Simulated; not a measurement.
# LiV, a composed functional: a self-consistent calculation at fixed positions

Program: an electronic-structure code (development build), plane waves with its own PAW datasets. The cell is a known structure type with other elements put in, at an estimated volume. It was generated, and needn't be a real material.

## Input

Lengths are in Å, energies in eV and positions fractional. Keys for the starting density, mixing and convergence are left out.

```yaml
crystal:
  lattice:
    - [0.0, 2.385389, 2.385389]
    - [2.385389, 0.0, 2.385389]
    - [2.385389, 2.385389, 0.0]
  atoms:
    - { symbol: Li, position: [0.5, 0.5, 0.5] }
    - { symbol: V, position: [0.0, 0.0, 0.0] }
kpoints:
  mp_grid: { grid: [4, 4, 4], shift: [0, 0, 0] }
magnetization:
  spin_polarized: false
scf:
  occupations: { method: fermi_dirac, width: 0.0145 }
hamiltonian:
  pseudopotentials: { kind: paw }
  xc:
    exchange: pbe
    correlation: pbe
    exx: { coeff: 0.105, omega: 0.242 }
basis:
  ecutwfc: 420
```

## Result

The hybrid ran on the mesh above. Its free energy and density were then corrected to a 6×6×6 mesh, by adding the change that a PBE run showed between the two meshes.

- Free energy: -3113.5509 eV per cell, -1556.7755 eV per atom (its zero depends on the PAW datasets)
- Valence electrons: 16
- k-points at the start of the run: 8
- Spin: not polarised

Electrons near each atom are the smooth valence density's integral over a sphere (radii in Å: Li 1.40, V 1.40). The spheres may overlap, only waves up to 11 Å⁻¹ are summed, and the values aren't ionic charges.

| Atom | Electrons |
|---|---|
| Li 1 | 3.55 |
| V 2 | 11.84 |

Long-wave Fourier components of the smooth valence density, as its integral over the cell times exp(-iG·r), in electrons:

| h k l | d, Å | Re | Im |
|---|---|---|---|
| 0 1 0 | 2.754 | 5.93 | 0.00 |
| 1 0 0 | 2.754 | 5.93 | 0.00 |
| 1 1 1 | 2.754 | 5.93 | 0.00 |
| 0 0 1 | 2.754 | 5.93 | 0.00 |
| 0 1 1 | 2.385 | 8.37 | 0.00 |
| 1 0 1 | 2.385 | 8.37 | 0.00 |
| 1 1 0 | 2.385 | 8.37 | 0.00 |
| 1 -1 0 | 1.687 | 5.95 | 0.00 |
| 1 2 1 | 1.687 | 5.95 | 0.00 |
| 2 1 1 | 1.687 | 5.95 | 0.00 |
| 0 1 -1 | 1.687 | 5.95 | 0.00 |
| 1 0 -1 | 1.687 | 5.95 | 0.00 |
| 1 1 2 | 1.687 | 5.95 | 0.00 |
| 0 2 1 | 1.438 | 2.32 | 0.00 |

This state isn't known to be the ground state.
